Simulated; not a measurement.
# F12Ir2Rb4, PBE +U: a self-consistent calculation at fixed positions

Program: an electronic-structure code (development build), plane waves with its own PAW datasets. The cell is a slab in vacuum. It was generated, and needn't be a real material.

## Input

Lengths are in Å, energies in eV and positions fractional. Keys for the starting density, mixing and convergence are left out.

```yaml
crystal:
  lattice:
    - [6.197763, 0.0, 0.0]
    - [3.080961, 5.389527, 0.0]
    - [0.0, 0.0, 24.393832]
  atoms:
    - { symbol: F, position: [0.035118, 0.449196, 0.148924] }
    - { symbol: F, position: [0.365028, 0.767117, 0.357751] }
    - { symbol: F, position: [0.455097, 0.029209, 0.148895] }
    - { symbol: F, position: [0.767705, 0.350553, 0.361768] }
    - { symbol: F, position: [0.32078, 0.867449, 0.059513] }
    - { symbol: F, position: [0.627272, 0.216326, 0.26533] }
    - { symbol: F, position: [0.874267, 0.301528, 0.06118] }
    - { symbol: F, position: [0.205706, 0.652245, 0.267154] }
    - { symbol: F, position: [0.314891, 0.303255, 0.061791] }
    - { symbol: F, position: [0.645549, 0.630195, 0.265286] }
    - { symbol: F, position: [0.0082, 0.034383, 0.151325] }
    - { symbol: F, position: [0.349938, 0.369223, 0.354399] }
    - { symbol: Ir, position: [0.177224, 0.166076, 0.105532], spin: 1.0 }
    - { symbol: Ir, position: [0.510241, 0.499302, 0.313386], spin: 1.0 }
    - { symbol: Rb, position: [0.488787, 0.521598, 0.156343] }
    - { symbol: Rb, position: [0.829292, 0.832097, 0.363804] }
    - { symbol: Rb, position: [0.839625, 0.833743, 0.048525] }
    - { symbol: Rb, position: [0.157417, 0.157149, 0.262033] }
kpoints:
  mp_grid: { grid: [4, 4, 1], shift: [0.0, 0.0, 0.0] }
magnetization:
  spin_polarized: true
scf:
  occupations: { method: fermi_dirac }
hamiltonian:
  pseudopotentials: { kind: paw }
  xc: pbe
  hubbard:
    sites: [{ species: Ir, l: d, u_eff: 1.79 }]
    projectors: all-electron-ortho-atomic
basis:
  ecutwfc: 420
```

## Result

- Free energy: -46642.2157 eV per cell, -2591.2342 eV per atom (its zero depends on the PAW datasets)
- Energy extrapolated to zero smearing: -46642.1976 eV per cell
- Valence electrons: 154
- k-points at the start of the run: 10
- Spin: collinear
- Total spin moment of the cell: about 2.0 μB

Electrons near each atom are the smooth valence density's integral over a sphere (radii in Å: F 0.96, Ir 1.40, Rb 1.40). The spheres may overlap, only waves up to 11 Å⁻¹ are summed, and the values aren't ionic charges. The spin moments are the program's own, from other spheres that don't overlap.

| Atom | Electrons | Spin moment, μB |
|---|---|---|
| F 1 | 6.77 | 0.02 |
| F 2 | 6.81 | 0.05 |
| F 3 | 6.78 | 0.06 |
| F 4 | 6.80 | 0.03 |
| F 5 | 6.72 | 0.02 |
| F 6 | 6.73 | 0.03 |
| F 7 | 6.71 | 0.04 |
| F 8 | 6.71 | 0.01 |
| F 9 | 6.79 | 0.05 |
| F 10 | 6.78 | 0.06 |
| F 11 | 6.71 | 0.04 |
| F 12 | 6.77 | 0.04 |
| Ir 13 | 17.08 | 0.45 |
| Ir 14 | 17.36 | 0.44 |
| Rb 15 | 7.44 | 0.00 |
| Rb 16 | 7.43 | 0.00 |
| Rb 17 | 7.42 | 0.00 |
| Rb 18 | 7.44 | 0.00 |

Long-wave Fourier components of the smooth valence density, as its integral over the cell times exp(-iG·r), in electrons:

| h k l | d, Å | Re | Im |
|---|---|---|---|
| 0 0 1 | 24.394 | 30.2 | -113 |
| 0 0 2 | 12.197 | -29.5 | -17.0 |
| 0 0 3 | 8.131 | 26.9 | -27.5 |
| 0 0 4 | 6.098 | -30.8 | -51.5 |
| 0 1 0 | 5.389 | -10.9 | -17.2 |
| 1 0 0 | 5.381 | -12.3 | -17.2 |
| 1 1 0 | 5.365 | 12.3 | -16.7 |
| 0 1 1 | 5.263 | 5.63 | -0.39 |
| 0 1 -1 | 5.263 | 29.1 | -28.7 |
| 1 0 1 | 5.254 | 4.08 | -0.69 |
| 1 0 -1 | 5.254 | 27.4 | -30.1 |
| 1 1 1 | 5.240 | -28.5 | -28.8 |
| 1 1 -1 | 5.240 | -5.94 | 1.14 |
| 0 1 2 | 4.930 | -0.42 | -24.3 |

This state isn't known to be the ground state.
